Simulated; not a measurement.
# UB2Os3, PBE: a self-consistent calculation at fixed positions

Program: an electronic-structure code (development build), plane waves with its own PAW datasets. The cell matches entry 1510805 of the Crystallography Open Database, at 1.009 times its volume per atom.

## Input

Lengths are in Å, energies in eV and positions fractional. Keys for the starting density, mixing and convergence are left out.

```yaml
crystal:
  lattice:
    - [5.538944, 0.0, 0.0]
    - [-2.769472, 4.796868, 0.0]
    - [0.0, 0.0, 2.984591]
  atoms:
    - { symbol: U, position: [0.0, 0.0, 0.0] }
    - { symbol: B, position: [0.3333, 0.6667, 0.0] }
    - { symbol: B, position: [0.6666, 0.3333, 0.0] }
    - { symbol: Os, position: [0.5, 0.0, 0.5] }
    - { symbol: Os, position: [0.5, 0.5, 0.5] }
    - { symbol: Os, position: [0.0, 0.5, 0.5] }
kpoints:
  mp_grid: { grid: [4, 4, 6], shift: [0.0, 0.0, 0.5] }
magnetization:
  spin_polarized: false
scf:
  occupations: { method: fermi_dirac }
  lower_state_search: "off"
hamiltonian:
  pseudopotentials: { kind: paw }
  xc: pbe
basis:
  ecutwfc: 420
```

## Result

- Free energy: -48557.9642 eV per cell, -8092.9940 eV per atom (its zero depends on the PAW datasets)
- Energy extrapolated to zero smearing: -48557.8691 eV per cell
- Valence electrons: 68
- k-points at the start of the run: 21
- Spin: not polarised

Electrons near each atom are the smooth valence density's integral over a sphere (radii in Å: U 1.40, B 1.15, Os 1.40). The spheres may overlap, only waves up to 11 Å⁻¹ are summed, and the values aren't ionic charges.

| Atom | Electrons |
|---|---|
| U 1 | 11.01 |
| B 2 | 3.40 |
| B 3 | 3.40 |
| Os 4 | 15.27 |
| Os 5 | 15.27 |
| Os 6 | 15.27 |

Long-wave Fourier components of the smooth valence density, as the integral over the cell of the density times exp(-iG·r), in electrons:

| h k l | d, Å | Re | Im |
|---|---|---|---|
| 0 1 0 | 4.797 | -5.38 | 0.00 |
| 1 0 0 | 4.797 | -5.39 | 0.00 |
| 1 -1 0 | 4.797 | -5.39 | 0.00 |
| 0 0 1 | 2.985 | -19.0 | 0.00 |
| 1 1 0 | 2.769 | -1.35 | 0.00 |
| 1 -2 0 | 2.769 | -1.35 | 0.00 |
| 2 -1 0 | 2.769 | -1.35 | 0.00 |
| 0 1 1 | 2.534 | 10.2 | 0.00 |
| 0 1 -1 | 2.534 | 10.2 | 0.00 |
| 1 0 1 | 2.534 | 10.2 | 0.00 |
| 1 0 -1 | 2.534 | 10.2 | 0.00 |
| 1 -1 1 | 2.534 | 10.2 | 0.00 |
| 1 -1 -1 | 2.534 | 10.2 | 0.00 |
| 0 2 0 | 2.398 | 23.1 | 0.00 |

This state isn't known to be the ground state.
